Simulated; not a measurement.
# SnCu2Se4Hg, a composed functional: a self-consistent calculation at fixed positions

Program: an electronic-structure code (development build), plane waves with its own PAW datasets. The cell is a crystal's, with a point defect. It was generated, and needn't be a real material.

## Input

Lengths are in Å, energies in eV and positions fractional. Keys for the starting density, mixing and convergence are left out.

```yaml
crystal:
  lattice:
    - [-0.0109, 5.840448, -0.049564]
    - [5.458004, -0.0109, -0.13301]
    - [2.853827, 2.963319, -6.019248]
  atoms:
    - { symbol: Sn, position: [0.491451, 0.496685, 0.994654] }
    - { symbol: Cu, position: [0.416038, 0.405451, 0.7071] }
    - { symbol: Se, position: [0.602426, 0.127146, 0.270911] }
    - { symbol: Se, position: [0.880959, 0.896204, 0.710068] }
    - { symbol: Se, position: [0.128159, 0.611925, 0.272644] }
    - { symbol: Se, position: [0.750457, 0.24182, 0.496606] }
    - { symbol: Cu, position: [0.24879, 0.752571, 0.503577] }
    - { symbol: Hg, position: [0.00596, 0.008751, 0.001497] }
kpoints:
  mp_grid: { grid: [4, 4, 3], shift: [0.5, 0.0, 0.5] }
magnetization:
  spin_polarized: false
scf:
  occupations: { method: fermi_dirac, width: 0.0489 }
  lower_state_search: "off"
hamiltonian:
  pseudopotentials: { kind: paw }
  xc: { exchange: r2scan, correlation: pbe }
total_charge: 1
basis:
  ecutwfc: 500
```

## Result

- Free energy: -55042.8021 eV per cell, -6880.3503 eV per atom (its zero depends on the PAW datasets)
- Energy extrapolated to zero smearing: -55042.7879 eV per cell
- Valence electrons: 135
- k-points at the start of the run: 24
- Spin: not polarised

Electrons near each atom are the smooth valence density's integral over a sphere (radii in Å: Sn 1.40, Cu 1.40, Se 1.40, Hg 1.40). The spheres may overlap, only waves up to 11 Å⁻¹ are summed, and the values aren't ionic charges.

| Atom | Electrons |
|---|---|
| Sn 1 | 12.27 |
| Cu 2 | 18.47 |
| Se 3 | 15.15 |
| Se 4 | 15.17 |
| Se 5 | 15.13 |
| Se 6 | 15.16 |
| Cu 7 | 18.48 |
| Hg 8 | 18.55 |

Long-wave Fourier components of the smooth valence density, as its integral over the cell times exp(-iG·r), in electrons:

| h k l | d, Å | Re | Im |
|---|---|---|---|
| 0 0 1 | 5.922 | -14.6 | 2.90 |
| 1 0 1 | 5.273 | 5.29 | -1.08 |
| 1 0 0 | 5.203 | -0.47 | -5.77 |
| 0 1 1 | 5.043 | 5.43 | -7.04 |
| 0 1 0 | 4.869 | 2.26 | 0.07 |
| 1 -1 0 | 3.995 | 0.01 | 0.37 |
| 1 1 1 | 3.977 | -7.04 | 0.03 |
| 1 1 2 | 3.373 | 50.0 | -49.0 |
| 1 -1 -1 | 3.347 | 46.0 | -48.4 |
| 1 0 2 | 3.297 | 9.28 | -2.12 |
| 1 -1 1 | 3.278 | 44.1 | 48.6 |
| 0 1 2 | 3.271 | 9.21 | 5.66 |
| 1 0 -1 | 3.246 | 6.93 | 6.83 |
| 1 1 0 | 3.235 | 54.4 | 47.3 |

This state isn't known to be the ground state.
